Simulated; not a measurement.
# Ca, r2SCAN: a self-consistent calculation at fixed positions

Program: an electronic-structure code (development build), plane waves with its own PAW datasets. The cell is a known structure type with other elements put in, then strained and with its atoms displaced. It was generated, and needn't be a real material.

## Input

Lengths are in Å, energies in eV and positions fractional. Keys for the starting density, mixing and convergence are left out.

```yaml
crystal:
  lattice:
    - [0.036618, 2.325843, 2.31434]
    - [2.402674, -0.00559, 2.356548]
    - [2.380895, 2.346272, 0.016189]
  atoms:
    - { symbol: Ca, position: [0.176079, 0.983019, 0.78637] }
kpoints:
  mp_grid: { grid: [7, 7, 7], shift: [0.5, 0.5, 0.5] }
magnetization:
  spin_polarized: false
scf:
  occupations: { method: fermi_dirac }
  lower_state_search: "off"
hamiltonian:
  pseudopotentials: { kind: paw }
  xc: r2scan
basis:
  ecutwfc: 500
```

## Result

- Free energy: -1820.9402 eV per cell, -1820.9402 eV per atom (its zero depends on the PAW datasets)
- Energy extrapolated to zero smearing: -1820.9297 eV per cell
- Valence electrons: 10
- k-points at the start of the run: 172
- Spin: not polarised

Electrons near each atom are the smooth valence density's integral over a sphere (radii in Å: Ca 1.40). The spheres may overlap, only waves up to 11 Å⁻¹ are summed, and the values aren't ionic charges.

| Atom | Electrons |
|---|---|
| Ca 1 | 8.62 |

Long-wave Fourier components of the smooth valence density, as its integral over the cell times exp(-iG·r), in electrons:

| h k l | d, Å | Re | Im |
|---|---|---|---|
| 0 1 0 | 2.736 | 5.05 | 0.54 |
| 1 1 1 | 2.727 | 4.77 | 1.70 |
| 0 0 1 | 2.703 | 1.14 | 4.90 |
| 1 0 0 | 2.671 | 2.23 | -4.46 |
| 0 1 1 | 2.373 | 0.56 | 4.53 |
| 1 0 1 | 2.339 | 4.37 | 1.05 |
| 1 1 0 | 2.327 | 2.42 | -3.76 |
| 1 2 1 | 1.682 | 2.39 | 1.15 |
| 1 1 2 | 1.671 | -0.30 | 2.59 |
| 1 -1 0 | 1.660 | 0.90 | -2.41 |
| 0 1 -1 | 1.659 | 0.84 | -2.42 |
| 1 0 -1 | 1.641 | -1.92 | -1.60 |
| 2 1 1 | 1.640 | 1.80 | -1.73 |
| 1 2 2 | 1.437 | -0.39 | 1.73 |

This state isn't known to be the ground state.
